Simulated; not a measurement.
# Al10Cr2, PBE: a self-consistent calculation at fixed positions

Program: an electronic-structure code (development build), plane waves with its own PAW datasets. The cell is a known structure type with other elements put in, at an estimated volume. It was generated, and needn't be a real material.

## Input

Lengths are in Å, energies in eV and positions fractional. Keys for the starting density, mixing and convergence are left out.

```yaml
crystal:
  lattice:
    - [4.880867, 0.0, 0.0]
    - [-2.440433, 4.226958, 0.0]
    - [0.0, 0.0, 8.803843]
  atoms:
    - { symbol: Al, position: [0.333, 0.333, 0.25] }
    - { symbol: Al, position: [0.0, 0.333, 0.75] }
    - { symbol: Al, position: [0.667, 0.0, 0.25] }
    - { symbol: Al, position: [0.667, 0.667, 0.75] }
    - { symbol: Al, position: [0.0, 0.667, 0.25] }
    - { symbol: Al, position: [0.333, 0.0, 0.75] }
    - { symbol: Al, position: [0.0, 0.0, 0.0] }
    - { symbol: Al, position: [0.0, 0.0, 0.5] }
    - { symbol: Cr, position: [0.3333, 0.6667, 0.5] }
    - { symbol: Cr, position: [0.6666, 0.3333, 0.0] }
    - { symbol: Al, position: [0.3333, 0.6667, 0.0] }
    - { symbol: Al, position: [0.6666, 0.3333, 0.5] }
kpoints:
  mp_grid: { grid: [4, 4, 2], shift: [0.0, 0.0, 0.0] }
magnetization:
  spin_polarized: false
scf:
  occupations: { method: fermi_dirac }
  lower_state_search: "off"
hamiltonian:
  pseudopotentials: { kind: paw }
  xc: pbe
basis:
  ecutwfc: 420
```

## Result

- Free energy: -12131.6994 eV per cell, -1010.9749 eV per atom (its zero depends on the PAW datasets)
- Energy extrapolated to zero smearing: -12131.6553 eV per cell
- Valence electrons: 58
- k-points at the start of the run: 14
- Spin: not polarised

Electrons near each atom are the smooth valence density's integral over a sphere (radii in Å: Al 1.40, Cr 1.40). The spheres may overlap, only waves up to 11 Å⁻¹ are summed, and the values aren't ionic charges.

| Atom | Electrons |
|---|---|
| Al 1 | 2.28 |
| Al 2 | 2.28 |
| Al 3 | 2.28 |
| Al 4 | 2.28 |
| Al 5 | 2.28 |
| Al 6 | 2.28 |
| Al 7 | 2.25 |
| Al 8 | 2.25 |
| Cr 9 | 13.37 |
| Cr 10 | 13.37 |
| Al 11 | 2.28 |
| Al 12 | 2.28 |

Long-wave Fourier components of the smooth valence density, as its integral over the cell times exp(-iG·r), in electrons:

| h k l | d, Å | Re | Im |
|---|---|---|---|
| 0 0 2 | 4.402 | 20.2 | 0.00 |
| 0 1 0 | 4.227 | -9.98 | 0.00 |
| 1 0 0 | 4.227 | -9.99 | 0.00 |
| 1 -1 0 | 4.227 | -9.99 | 0.00 |
| 0 1 1 | 3.811 | 0.00 | -16.8 |
| 0 1 -1 | 3.811 | 0.00 | -16.8 |
| 1 0 1 | 3.811 | -0.01 | 16.8 |
| 1 0 -1 | 3.811 | -0.01 | 16.8 |
| 1 -1 1 | 3.811 | 0.01 | -16.8 |
| 1 -1 -1 | 3.811 | 0.01 | -16.8 |
| 0 1 2 | 3.049 | -8.98 | 0.00 |
| 0 1 -2 | 3.049 | -8.98 | 0.00 |
| 1 0 2 | 3.049 | -8.98 | 0.00 |
| 1 0 -2 | 3.049 | -8.98 | 0.00 |

This state isn't known to be the ground state.
